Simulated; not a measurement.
# Pb2Sr6O2, a composed functional: a self-consistent calculation at fixed positions

Program: an electronic-structure code (development build), plane waves with its own PAW datasets. The cell is a slab in vacuum. It was generated, and needn't be a real material.

## Input

Lengths are in Å, energies in eV and positions fractional. Keys for the starting density, mixing and convergence are left out.

```yaml
crystal:
  lattice:
    - [5.107927, 0.0, 0.0]
    - [-0.037101, 5.087636, 0.0]
    - [0.0, 0.0, 18.22928]
  atoms:
    - { symbol: Pb, position: [0.512068, 0.50761, 0.210333] }
    - { symbol: Pb, position: [0.491201, 0.463693, 0.494733] }
    - { symbol: Sr, position: [0.030327, 0.933851, 0.202118] }
    - { symbol: Sr, position: [0.011729, 0.994748, 0.482322] }
    - { symbol: Sr, position: [0.485227, 0.008052, 0.061946] }
    - { symbol: Sr, position: [0.520569, 0.038454, 0.337481] }
    - { symbol: Sr, position: [0.010477, 0.553525, 0.066588] }
    - { symbol: Sr, position: [0.945298, 0.433532, 0.351066] }
    - { symbol: O, position: [0.015101, 0.034601, 0.081722] }
    - { symbol: O, position: [0.041276, 0.026827, 0.349245] }
kpoints:
  mp_grid: { grid: [4, 4, 1], shift: [0.0, 0.5, 0.0] }
magnetization:
  spin_polarized: false
scf:
  occupations: { method: gaussian, width: 0.0597 }
  lower_state_search: "off"
hamiltonian:
  pseudopotentials: { kind: paw }
  xc: { exchange: r2scan, correlation: pbesol }
basis:
  ecutwfc: 500
```

## Result

- Free energy: -46388.6852 eV per cell, -4638.8685 eV per atom (its zero depends on the PAW datasets)
- Energy extrapolated to zero smearing: -46388.6733 eV per cell
- Valence electrons: 100
- k-points at the start of the run: 8
- Spin: not polarised

Electrons near each atom are the smooth valence density's integral over a sphere (radii in Å: Pb 1.40, Sr 1.40, O 0.95). The spheres may overlap, only waves up to 11 Å⁻¹ are summed, and the values aren't ionic charges.

| Atom | Electrons |
|---|---|
| Pb 1 | 12.20 |
| Pb 2 | 12.06 |
| Sr 3 | 8.17 |
| Sr 4 | 8.03 |
| Sr 5 | 8.04 |
| Sr 6 | 8.11 |
| Sr 7 | 8.06 |
| Sr 8 | 8.26 |
| O 9 | 5.71 |
| O 10 | 5.74 |

Long-wave Fourier components of the smooth valence density, as the integral over the cell of the density times exp(-iG·r), in electrons:

| h k l | d, Å | Re | Im |
|---|---|---|---|
| 0 0 1 | 18.229 | -8.47 | -55.7 |
| 0 0 2 | 9.115 | 9.58 | -4.42 |
| 0 0 3 | 6.076 | -7.34 | -15.6 |
| 1 0 0 | 5.108 | 2.26 | -1.42 |
| 0 1 0 | 5.088 | 3.15 | -3.68 |
| 1 0 1 | 4.918 | 4.99 | -4.70 |
| 1 0 -1 | 4.918 | 4.40 | 1.48 |
| 0 1 1 | 4.900 | 3.99 | 3.43 |
| 0 1 -1 | 4.900 | 6.32 | 10.8 |
| 0 0 4 | 4.557 | 7.47 | -11.3 |
| 1 0 2 | 4.456 | -1.25 | -0.01 |
| 1 0 -2 | 4.456 | 4.70 | -4.59 |
| 0 1 2 | 4.442 | 7.96 | 0.46 |
| 0 1 -2 | 4.442 | -6.37 | -5.17 |

This state isn't known to be the ground state.
